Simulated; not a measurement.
# Sn3Ni3Ho3, r2SCAN: a self-consistent calculation at fixed positions

Program: an electronic-structure code (development build), plane waves with its own PAW datasets. The cell is a known structure type with other elements put in, then strained and with its atoms displaced. It was generated, and needn't be a real material.

## Input

Lengths are in Å, energies in eV and positions fractional. Keys for the starting density, mixing and convergence are left out.

```yaml
crystal:
  lattice:
    - [3.68054, 6.387758, -0.176652]
    - [-3.669601, 6.381442, -0.110074]
    - [-0.033276, -0.082738, 3.704736]
  atoms:
    - { symbol: Sn, position: [0.73881, 0.256306, 0.511089] }
    - { symbol: Sn, position: [0.252622, 0.001194, 0.47511] }
    - { symbol: Sn, position: [0.97468, 0.756438, 0.468559] }
    - { symbol: Ni, position: [0.995418, 0.995592, 0.027351] }
    - { symbol: Ho, position: [0.420055, 0.570764, 0.968962] }
    - { symbol: Ho, position: [0.590146, 0.006503, 0.971461] }
    - { symbol: Ho, position: [0.00701, 0.401231, 0.001059] }
    - { symbol: Ni, position: [0.324169, 0.333021, 0.484205] }
    - { symbol: Ni, position: [0.663027, 0.667222, 0.464681] }
kpoints:
  mp_grid: { grid: [3, 3, 5], shift: [0.0, 0.0, 0.5] }
magnetization:
  spin_polarized: false
scf:
  occupations: { method: fermi_dirac, width: 0.0121 }
hamiltonian:
  pseudopotentials: { kind: paw }
  xc: r2scan
basis:
  ecutwfc: 500
```

## Result

- Free energy: -69639.6275 eV per cell, -7737.7364 eV per atom (its zero depends on the PAW datasets)
- Energy extrapolated to zero smearing: -69639.5972 eV per cell
- Valence electrons: 159
- k-points at the start of the run: 23
- Spin: not polarised

Electrons near each atom are the smooth valence density's integral over a sphere (radii in Å: Sn 1.40, Ni 1.38, Ho 1.40). The spheres may overlap, only waves up to 11 Å⁻¹ are summed, and the values aren't ionic charges.

| Atom | Electrons |
|---|---|
| Sn 1 | 12.48 |
| Sn 2 | 12.43 |
| Sn 3 | 12.46 |
| Ni 4 | 17.86 |
| Ho 5 | 18.98 |
| Ho 6 | 19.00 |
| Ho 7 | 19.00 |
| Ni 8 | 17.67 |
| Ni 9 | 17.63 |

Long-wave Fourier components of the smooth valence density, as its integral over the cell times exp(-iG·r), in electrons:

| h k l | d, Å | Re | Im |
|---|---|---|---|
| 1 1 0 | 6.380 | -2.52 | 2.11 |
| 1 0 0 | 6.372 | -1.99 | 1.95 |
| 0 1 0 | 6.365 | -1.14 | -3.20 |
| 0 0 1 | 3.701 | 2.37 | -4.43 |
| 2 1 0 | 3.683 | 11.1 | -7.31 |
| 1 2 0 | 3.679 | 13.9 | 11.8 |
| 1 -1 0 | 3.675 | 20.6 | 10.8 |
| 1 1 -1 | 3.266 | 14.2 | 0.58 |
| 1 0 -1 | 3.255 | 10.3 | 6.55 |
| 0 1 -1 | 3.209 | 6.40 | -0.50 |
| 0 1 1 | 3.191 | 11.9 | -3.51 |
| 2 2 0 | 3.190 | 17.2 | 0.75 |
| 2 0 0 | 3.186 | 17.8 | -0.76 |
| 0 2 0 | 3.183 | 18.7 | 3.32 |

This state isn't known to be the ground state.
